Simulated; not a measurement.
# Mn2W2O8, PBE +U: a self-consistent calculation at fixed positions

Program: an electronic-structure code (development build), plane waves with its own PAW datasets. The cell matches entry 9013907 of the Crystallography Open Database, at 0.975 times its volume per atom.

## Input

Lengths are in Å, energies in eV and positions fractional. Keys for the starting density, mixing and convergence are left out.

```yaml
crystal:
  lattice:
    - [4.78887833, 0.0, 0.0]
    - [0.0, 5.71125794, 0.0]
    - [-0.09851407, 0.0, 4.9505005]
  atoms:
    - { symbol: Mn, position: [0.5, 0.6856, 0.25] }
    - { symbol: Mn, position: [0.5, 0.3144, 0.75] }
    - { symbol: W, position: [0.0, 0.18, 0.25] }
    - { symbol: W, position: [0.0, 0.82, 0.75] }
    - { symbol: O, position: [0.211, 0.102, 0.943] }
    - { symbol: O, position: [0.789, 0.102, 0.557] }
    - { symbol: O, position: [0.789, 0.898, 0.057] }
    - { symbol: O, position: [0.211, 0.898, 0.443] }
    - { symbol: O, position: [0.25, 0.374, 0.393] }
    - { symbol: O, position: [0.75, 0.374, 0.107] }
    - { symbol: O, position: [0.75, 0.626, 0.607] }
    - { symbol: O, position: [0.25, 0.626, 0.893] }
kpoints:
  mp_grid: { grid: [4, 3, 4], shift: [0.0, 0.0, 0.0] }
magnetization:
  spin_polarized: true
scf:
  occupations: { method: tetrahedron }
hamiltonian:
  pseudopotentials: { kind: paw }
  xc: pbe
  hubbard:
    projectors: all-electron-ortho-atomic
    sites:
      - { species: Mn, l: d, u_eff: 3.07 }
      - { species: W, l: d, u_eff: 2.13 }
basis:
  ecutwfc: 420
```

## Result

- Free energy: -33104.2417 eV per cell, -2758.6868 eV per atom (its zero depends on the PAW datasets)
- Valence electrons: 106
- k-points at the start of the run: 26 (the crystal's symmetry wasn't imposed)
- Spin: collinear
- Total spin moment of the cell: about 0.0 μB

Electrons near each atom are the smooth valence density's integral over a sphere (radii in Å: Mn 1.40, W 1.40, O 0.95). The spheres may overlap, only waves up to 11 Å⁻¹ are summed, and the values aren't ionic charges. The spin moments are the program's own, from other spheres that don't overlap.

| Atom | Electrons | Spin moment, μB |
|---|---|---|
| Mn 1 | 14.16 | 4.11 |
| Mn 2 | 14.16 | -4.11 |
| W 3 | 13.83 | -0.02 |
| W 4 | 13.83 | 0.02 |
| O 5 | 5.83 | -0.01 |
| O 6 | 5.83 | -0.01 |
| O 7 | 5.83 | 0.01 |
| O 8 | 5.83 | 0.01 |
| O 9 | 5.83 | 0.00 |
| O 10 | 5.83 | 0.00 |
| O 11 | 5.83 | 0.00 |
| O 12 | 5.83 | 0.00 |

Long-wave Fourier components of the smooth valence density, as its integral over the cell times exp(-iG·r), in electrons:

| h k l | d, Å | Re | Im |
|---|---|---|---|
| 0 1 0 | 5.711 | 1.38 | 0.00 |
| 1 0 0 | 4.788 | 0.68 | 0.00 |
| 0 1 1 | 3.741 | 0.64 | 0.00 |
| 0 1 -1 | 3.741 | -0.64 | 0.00 |
| 1 1 0 | 3.669 | 20.1 | 0.00 |
| 1 -1 0 | 3.669 | 20.1 | 0.00 |
| 1 1 -1 | 2.970 | 30.8 | 0.00 |
| 1 -1 -1 | 2.970 | -30.8 | 0.00 |
| 1 1 1 | 2.926 | -30.0 | 0.00 |
| 1 -1 1 | 2.926 | 30.0 | 0.00 |
| 0 2 0 | 2.856 | -17.8 | 0.00 |
| 0 0 2 | 2.475 | -14.2 | 0.00 |
| 0 2 1 | 2.474 | -6.98 | 0.00 |
| 0 2 -1 | 2.474 | 6.98 | 0.00 |

This state isn't known to be the ground state.
